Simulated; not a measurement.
# O2Bi2F2Sr2, PBE: a self-consistent calculation at fixed positions

Program: an electronic-structure code (development build), plane waves with its own PAW datasets. The cell is a known structure type with other elements put in, then strained and with its atoms displaced. It was generated, and needn't be a real material.

## Input

Lengths are in Å, energies in eV and positions fractional. Keys for the starting density, mixing and convergence are left out.

```yaml
crystal:
  lattice:
    - [2.776041, 2.805384, 0.029237]
    - [2.779419, -2.808762, -0.037142]
    - [0.020044, -0.1683, -14.33545]
  atoms:
    - { symbol: O, position: [0.232817, 0.258592, 0.998194] }
    - { symbol: O, position: [0.726, 0.750638, 0.999465] }
    - { symbol: Bi, position: [0.248005, 0.748107, 0.905667] }
    - { symbol: Bi, position: [0.760652, 0.270465, 0.094528] }
    - { symbol: F, position: [0.254329, 0.237895, 0.501819] }
    - { symbol: F, position: [0.741666, 0.742107, 0.49824] }
    - { symbol: Sr, position: [0.250848, 0.750805, 0.593901] }
    - { symbol: Sr, position: [0.765862, 0.268201, 0.403052] }
kpoints:
  mp_grid: { grid: [5, 5, 2], shift: [0.0, 0.5, 0.5] }
magnetization:
  spin_polarized: false
scf:
  occupations: { method: fermi_dirac }
  lower_state_search: "off"
hamiltonian:
  pseudopotentials: { kind: paw }
  xc: pbe
basis:
  ecutwfc: 420
```

## Result

- Free energy: -34635.5150 eV per cell, -4329.4394 eV per atom (its zero depends on the PAW datasets)
- Energy extrapolated to zero smearing: -34635.4697 eV per cell
- Valence electrons: 76
- k-points at the start of the run: 25
- Spin: not polarised

Electrons near each atom are the smooth valence density's integral over a sphere (radii in Å: O 0.95, Bi 1.40, F 0.96, Sr 1.40). The spheres may overlap, only waves up to 11 Å⁻¹ are summed, and the values aren't ionic charges.

| Atom | Electrons |
|---|---|
| O 1 | 5.57 |
| O 2 | 5.57 |
| Bi 3 | 12.60 |
| Bi 4 | 12.59 |
| F 5 | 6.76 |
| F 6 | 6.75 |
| Sr 7 | 8.07 |
| Sr 8 | 8.06 |

Long-wave Fourier components of the smooth valence density, as its integral over the cell times exp(-iG·r), in electrons:

| h k l | d, Å | Re | Im |
|---|---|---|---|
| 0 0 1 | 14.332 | 6.33 | -0.07 |
| 0 0 2 | 7.166 | 40.5 | 0.26 |
| 0 0 3 | 4.777 | -3.63 | 0.34 |
| 0 1 0 | 3.951 | -2.13 | 0.15 |
| 1 0 0 | 3.946 | 0.64 | -0.10 |
| 0 1 1 | 3.827 | -18.1 | 1.00 |
| 1 0 -1 | 3.819 | -16.9 | 0.68 |
| 0 1 -1 | 3.791 | 15.9 | -1.05 |
| 1 0 1 | 3.791 | 17.8 | -0.58 |
| 0 0 4 | 3.583 | 0.46 | 0.01 |
| 0 1 2 | 3.487 | -7.57 | 0.61 |
| 1 0 -2 | 3.478 | -6.72 | -0.36 |
| 1 0 2 | 3.436 | 6.21 | -0.14 |
| 0 1 -2 | 3.433 | 6.03 | -0.08 |

This state isn't known to be the ground state.
